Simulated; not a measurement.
# Ta2O5, a composed functional: a self-consistent calculation at fixed positions

Program: an electronic-structure code (development build), plane waves with its own PAW datasets. The cell matches entry 2102124 of the Crystallography Open Database, at 1.000 times its volume per atom.

## Input

Lengths are in Å, energies in eV and positions fractional. Keys for the starting density, mixing and convergence are left out.

```yaml
crystal:
  lattice:
    - [2.6126, 2.34955, 0.0]
    - [2.6126, -2.34955, 0.0]
    - [1.82822, 0.0, -5.56057]
  atoms:
    - { symbol: Ta, position: [0.2172, 0.2172, 0.7304] }
    - { symbol: Ta, position: [0.7828, 0.7828, 0.2696] }
    - { symbol: O, position: [0.353, 0.025, 0.066] }
    - { symbol: O, position: [0.975, 0.647, 0.934] }
    - { symbol: O, position: [0.771, 0.409, 0.677] }
    - { symbol: O, position: [0.591, 0.229, 0.323] }
    - { symbol: O, position: [0.201, 0.799, 0.5] }
kpoints:
  mp_grid: { grid: [4, 4, 2], shift: [0, 0, 0] }
magnetization:
  spin_polarized: false
scf:
  occupations: { method: cold, width: 0.2757 }
hamiltonian:
  pseudopotentials: { kind: paw }
  xc:
    exchange: pbe
    correlation: pbe
    exx: { coeff: 0.287, omega: 0.195 }
basis:
  ecutwfc: 420
```

## Result

The hybrid ran on the mesh above. Its free energy and density were then corrected to a 5×5×3 mesh, by adding the change that a PBE run showed between the two meshes.

- Free energy: -22702.7580 eV per cell, -3243.2511 eV per atom (its zero depends on the PAW datasets)
- Valence electrons: 56
- k-points at the start of the run: 14
- Spin: not polarised

Electrons near each atom are the smooth valence density's integral over a sphere (radii in Å: Ta 1.40, O 0.95). The spheres may overlap, only waves up to 11 Å⁻¹ are summed, and the values aren't ionic charges.

| Atom | Electrons |
|---|---|
| Ta 1 | 11.92 |
| Ta 2 | 11.92 |
| O 3 | 5.81 |
| O 4 | 5.81 |
| O 5 | 6.05 |
| O 6 | 6.05 |
| O 7 | 5.86 |

Long-wave Fourier components of the smooth valence density, as its integral over the cell times exp(-iG·r), in electrons:

| h k l | d, Å | Re | Im |
|---|---|---|---|
| 0 0 1 | 5.561 | -2.64 | 0.00 |
| 0 1 0 | 3.413 | 2.86 | 0.33 |
| 1 0 0 | 3.413 | 2.86 | -0.33 |
| 0 1 1 | 3.235 | 10.9 | -5.67 |
| 1 0 1 | 3.235 | 10.9 | 5.67 |
| 0 0 2 | 2.780 | -6.33 | 0.00 |
| 0 1 -1 | 2.665 | -6.27 | 7.75 |
| 1 0 -1 | 2.665 | -6.27 | -7.75 |
| 1 1 1 | 2.587 | -1.36 | 0.00 |
| 1 1 0 | 2.482 | -7.44 | 0.00 |
| 0 1 2 | 2.425 | -1.89 | 7.62 |
| 1 0 2 | 2.425 | -1.89 | -7.62 |
| 1 -1 0 | 2.350 | -2.18 | -14.5 |
| 1 1 2 | 2.229 | -3.73 | 0.00 |

This state isn't known to be the ground state.
